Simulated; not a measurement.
# BaRb2Li2Ge2, r2SCAN: a self-consistent calculation at fixed positions

Program: an electronic-structure code (development build), plane waves with its own PAW datasets. The cell is a known structure type with other elements put in, at an estimated volume. It was generated, and needn't be a real material.

## Input

Lengths are in Å, energies in eV and positions fractional. Keys for the starting density, mixing and convergence are left out.

```yaml
crystal:
  lattice:
    - [2.628194, 4.552161, 0.0]
    - [-2.628194, 4.552161, 0.0]
    - [-2.628194, 1.517383, 9.970835]
  atoms:
    - { symbol: Ba, position: [0.0, 0.0, 0.0] }
    - { symbol: Rb, position: [0.86439, 0.27122, 0.59317] }
    - { symbol: Rb, position: [0.13561, 0.72878, 0.40683] }
    - { symbol: Li, position: [0.42941, 0.14118, 0.28823] }
    - { symbol: Li, position: [0.57059, 0.85882, 0.71177] }
    - { symbol: Ge, position: [0.7579, 0.4842, 0.2737] }
    - { symbol: Ge, position: [0.2421, 0.5158, 0.7263] }
kpoints:
  mp_grid: { grid: [4, 4, 2], shift: [0.0, 0.5, 0.5] }
magnetization:
  spin_polarized: false
scf:
  occupations: { method: fermi_dirac }
  lower_state_search: "off"
hamiltonian:
  pseudopotentials: { kind: paw }
  xc: r2scan
basis:
  ecutwfc: 500
```

## Result

- Free energy: -21535.9086 eV per cell, -3076.5584 eV per atom (its zero depends on the PAW datasets)
- Energy extrapolated to zero smearing: -21535.7659 eV per cell
- Valence electrons: 62
- k-points at the start of the run: 10
- Spin: not polarised

Electrons near each atom are the smooth valence density's integral over a sphere (radii in Å: Ba 1.40, Rb 1.40, Li 1.40, Ge 1.40). The spheres may overlap, only waves up to 11 Å⁻¹ are summed, and the values aren't ionic charges.

| Atom | Electrons |
|---|---|
| Ba 1 | 7.28 |
| Rb 2 | 7.55 |
| Rb 3 | 7.55 |
| Li 4 | 2.45 |
| Li 5 | 2.45 |
| Ge 6 | 12.72 |
| Ge 7 | 12.72 |

Long-wave Fourier components of the smooth valence density, as its integral over the cell times exp(-iG·r), in electrons:

| h k l | d, Å | Re | Im |
|---|---|---|---|
| 0 0 1 | 9.971 | -10.2 | 0.00 |
| 0 0 2 | 4.985 | -16.3 | 0.00 |
| 0 1 1 | 4.500 | 10.9 | 0.00 |
| 1 0 0 | 4.500 | 10.9 | 0.00 |
| 1 1 0 | 4.500 | 10.9 | 0.00 |
| 0 1 0 | 4.355 | -16.5 | 0.00 |
| 1 0 -1 | 4.355 | -16.5 | 0.00 |
| 1 1 1 | 4.355 | -16.5 | 0.00 |
| 1 0 1 | 3.888 | 15.3 | 0.00 |
| 1 1 -1 | 3.888 | 15.3 | 0.00 |
| 0 1 2 | 3.888 | 15.3 | 0.00 |
| 1 1 2 | 3.623 | 7.83 | 0.00 |
| 0 1 -1 | 3.623 | 7.83 | 0.00 |
| 1 0 -2 | 3.623 | 7.83 | 0.00 |

This state isn't known to be the ground state.
